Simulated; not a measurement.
# In2Te4Ag2, r2SCAN: a self-consistent calculation at fixed positions

Program: an electronic-structure code (development build), plane waves with its own PAW datasets. The cell is a known structure type with other elements put in, at an estimated volume, with no exact symmetry. It was generated, and needn't be a real material.

## Input

Lengths are in Å, energies in eV and positions fractional. Keys for the starting density, mixing and convergence are left out.

```yaml
crystal:
  lattice:
    - [-1.304e-05, 6.37781566, -0.00029385]
    - [6.37824089, -1.304e-05, 0.0001374]
    - [3.18897903, 3.18918864, -6.22965821]
  atoms:
    - { symbol: In, position: [0.539452, 0.542181, 0.948396] }
    - { symbol: In, position: [0.307772, 0.772555, 0.439905] }
    - { symbol: Te, position: [0.382147, 0.418514, 0.723646] }
    - { symbol: Te, position: [0.600212, 0.092237, 0.272266] }
    - { symbol: Te, position: [0.882798, 0.899256, 0.721441] }
    - { symbol: Te, position: [0.127283, 0.587805, 0.225373] }
    - { symbol: Ag, position: [0.006202, 0.0067, 0.984627] }
    - { symbol: Ag, position: [0.751419, 0.228259, 0.503754] }
kpoints:
  mp_grid: { grid: [3, 3, 3], shift: [0.0, 0.0, 0.5] }
magnetization:
  spin_polarized: false
scf:
  occupations: { method: fermi_dirac, width: 0.0983 }
  lower_state_search: "off"
hamiltonian:
  pseudopotentials: { kind: paw }
  xc: r2scan
basis:
  ecutwfc: 500
```

## Result

- Free energy: -54411.0918 eV per cell, -6801.3865 eV per atom (its zero depends on the PAW datasets)
- Energy extrapolated to zero smearing: -54411.0917 eV per cell
- Valence electrons: 128
- k-points at the start of the run: 14
- Spin: not polarised

Electrons near each atom are the smooth valence density's integral over a sphere (radii in Å: In 1.40, Te 1.40, Ag 1.40). The spheres may overlap, only waves up to 11 Å⁻¹ are summed, and the values aren't ionic charges.

| Atom | Electrons |
|---|---|
| In 1 | 11.54 |
| In 2 | 11.76 |
| Te 3 | 14.25 |
| Te 4 | 14.41 |
| Te 5 | 14.30 |
| Te 6 | 14.18 |
| Ag 7 | 18.01 |
| Ag 8 | 18.21 |

Long-wave Fourier components of the smooth valence density, as the integral over the cell of the density times exp(-iG·r), in electrons:

| h k l | d, Å | Re | Im |
|---|---|---|---|
| 0 0 1 | 6.230 | -4.41 | 1.39 |
| 0 1 0 | 5.678 | 9.11 | -2.75 |
| 1 0 1 | 5.677 | 6.49 | -7.04 |
| 0 1 1 | 5.677 | 1.60 | 7.51 |
| 1 0 0 | 5.677 | 1.18 | 6.88 |
| 1 -1 0 | 4.510 | 0.43 | 12.4 |
| 1 1 1 | 4.510 | -0.97 | 7.39 |
| 1 -1 1 | 3.653 | 40.9 | 45.5 |
| 1 1 2 | 3.653 | 53.8 | -36.1 |
| 1 1 0 | 3.653 | 42.9 | 34.3 |
| 1 -1 -1 | 3.653 | 40.4 | -53.4 |
| 1 0 2 | 3.480 | 7.43 | 1.53 |
| 0 1 -1 | 3.480 | -0.90 | 11.2 |
| 0 1 2 | 3.480 | 6.94 | -3.47 |

This state isn't known to be the ground state.
